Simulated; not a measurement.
# Li2As2Se4S2Ti, a composed functional: a self-consistent calculation at fixed positions

Program: an electronic-structure code (development build), plane waves with its own PAW datasets. The cell is a stack of two films. It was generated, and needn't be a real material.

## Input

Lengths are in Å, energies in eV and positions fractional. Keys for the starting density, mixing and convergence are left out.

```yaml
crystal:
  lattice:
    - [5.686208, 0.006035, -0.001833]
    - [-0.12506, 5.594221, -0.074867]
    - [-0.002354, -0.098091, 7.252186]
  atoms:
    - { symbol: Li, position: [0.804332, 0.013535, 0.563529] }
    - { symbol: Li, position: [0.367571, 0.938361, 0.123057] }
    - { symbol: As, position: [0.284591, 0.406304, 0.498851] }
    - { symbol: As, position: [0.85511, 0.543137, 0.223783] }
    - { symbol: Se, position: [0.804231, 0.476699, 0.534046] }
    - { symbol: Se, position: [0.333899, 0.487615, 0.191524] }
    - { symbol: Se, position: [0.331923, 0.038421, 0.556425] }
    - { symbol: Se, position: [0.797608, 0.964893, 0.179407] }
    - { symbol: S, position: [0.802384, 0.577192, 0.913571] }
    - { symbol: S, position: [0.484381, 0.069117, 0.876658] }
    - { symbol: Ti, position: [0.136694, 0.308688, 0.874276] }
kpoints:
  mp_grid: { grid: [3, 3, 3], shift: [0.5, 0.0, 0.5] }
magnetization:
  spin_polarized: true
scf:
  occupations: { method: fermi_dirac }
hamiltonian:
  pseudopotentials: { kind: paw }
  xc: { exchange: r2scan, correlation: pbe }
basis:
  ecutwfc: 500
```

## Result

- Free energy: -36366.5362 eV per cell, -3306.0487 eV per atom (its zero depends on the PAW datasets)
- Energy extrapolated to zero smearing: -36366.4700 eV per cell
- Valence electrons: 124
- k-points at the start of the run: 14
- Spin: collinear
- Total spin moment of the cell: about 1.1 μB

Electrons near each atom are the smooth valence density's integral over a sphere (radii in Å: Li 1.40, As 1.40, Se 1.40, S 1.32, Ti 1.40). The spheres may overlap, only waves up to 11 Å⁻¹ are summed, and the values aren't ionic charges. The spin moments are the program's own, from other spheres that don't overlap.

| Atom | Electrons | Spin moment, μB |
|---|---|---|
| Li 1 | 2.51 | 0.00 |
| Li 2 | 3.10 | 0.00 |
| As 3 | 14.35 | 0.01 |
| As 4 | 14.18 | 0.00 |
| Se 5 | 15.11 | -0.01 |
| Se 6 | 15.15 | 0.00 |
| Se 7 | 15.27 | -0.02 |
| Se 8 | 15.05 | -0.01 |
| S 9 | 5.38 | -0.06 |
| S 10 | 5.39 | -0.06 |
| Ti 11 | 10.64 | 0.96 |

Long-wave Fourier components of the smooth valence density, as its integral over the cell times exp(-iG·r), in electrons:

| h k l | d, Å | Re | Im |
|---|---|---|---|
| 0 0 1 | 7.250 | -12.9 | -19.4 |
| 1 0 0 | 5.685 | 2.49 | -3.06 |
| 0 1 0 | 5.593 | -22.8 | -15.5 |
| 0 1 -1 | 4.487 | -6.78 | -3.38 |
| 1 0 -1 | 4.476 | -7.28 | 11.1 |
| 1 0 1 | 4.471 | 18.2 | 5.81 |
| 0 1 1 | 4.372 | 19.5 | 19.7 |
| 1 -1 0 | 4.030 | 8.04 | -1.61 |
| 1 1 0 | 3.945 | -32.3 | 2.06 |
| 0 0 2 | 3.625 | 7.39 | -22.5 |
| 1 -1 1 | 3.550 | 15.7 | 10.7 |
| 1 -1 -1 | 3.495 | -7.32 | 25.8 |
| 1 1 -1 | 3.494 | -16.5 | 19.5 |
| 1 1 1 | 3.437 | 23.7 | 2.80 |

This state isn't known to be the ground state.
